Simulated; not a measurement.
# Ba, PBE: a self-consistent calculation at fixed positions

Program: an electronic-structure code (development build), plane waves with its own PAW datasets. The system is an isolated atom, molecule or cluster in a periodic box.

## Input

Lengths are in Å, energies in eV and positions fractional. Keys for the starting density, mixing and convergence are left out.

```yaml
crystal:
  lattice:
    - [8.444927, 0.0, 0.0]
    - [0.0, 7.158967, 0.0]
    - [0.0, 0.0, 7.541338]
  atoms:
    - { symbol: Ba, position: [0.842284, 0.009872, 0.539198] }
kpoints:
  mp_grid: { grid: [1, 1, 1], shift: [0.0, 0.0, 0.0] }
magnetization:
  spin_polarized: false
scf:
  occupations: { method: fermi_dirac }
  lower_state_search: "off"
hamiltonian:
  pseudopotentials: { kind: paw }
  xc: pbe
basis:
  ecutwfc: 420
```

## Result

- Free energy: -5948.4391 eV per cell, -5948.4391 eV per atom (its zero depends on the PAW datasets)
- Energy extrapolated to zero smearing: -5948.4352 eV per cell
- Valence electrons: 10
- k-points at the start of the run: 1
- Spin: not polarised

Electrons near each atom are the smooth valence density's integral over a sphere (radii in Å: Ba 1.40). The spheres may overlap, only waves up to 11 Å⁻¹ are summed, and the values aren't ionic charges.

| Atom | Electrons |
|---|---|
| Ba 1 | 7.18 |

Long-wave Fourier components of the smooth valence density, as its integral over the cell times exp(-iG·r), in electrons:

| h k l | d, Å | Re | Im |
|---|---|---|---|
| 1 0 0 | 8.445 | 4.49 | 6.86 |
| 0 0 1 | 7.541 | -7.49 | 1.88 |
| 0 1 0 | 7.159 | 7.47 | -0.46 |
| 1 0 1 | 5.625 | -4.90 | -4.51 |
| 1 0 -1 | 5.625 | -2.18 | -6.30 |
| 1 1 0 | 5.461 | 3.89 | 5.20 |
| 1 -1 0 | 5.461 | 3.21 | 5.64 |
| 0 1 1 | 5.192 | -5.94 | 1.89 |
| 0 1 -1 | 5.192 | -6.12 | -1.14 |
| 1 1 1 | 4.423 | -4.28 | -3.48 |
| 1 1 -1 | 4.423 | -2.12 | -5.09 |
| 1 -1 1 | 4.423 | -3.82 | -3.98 |
| 1 -1 -1 | 4.423 | -1.48 | -5.31 |
| 2 0 0 | 4.223 | -2.16 | 4.96 |

This state isn't known to be the ground state.
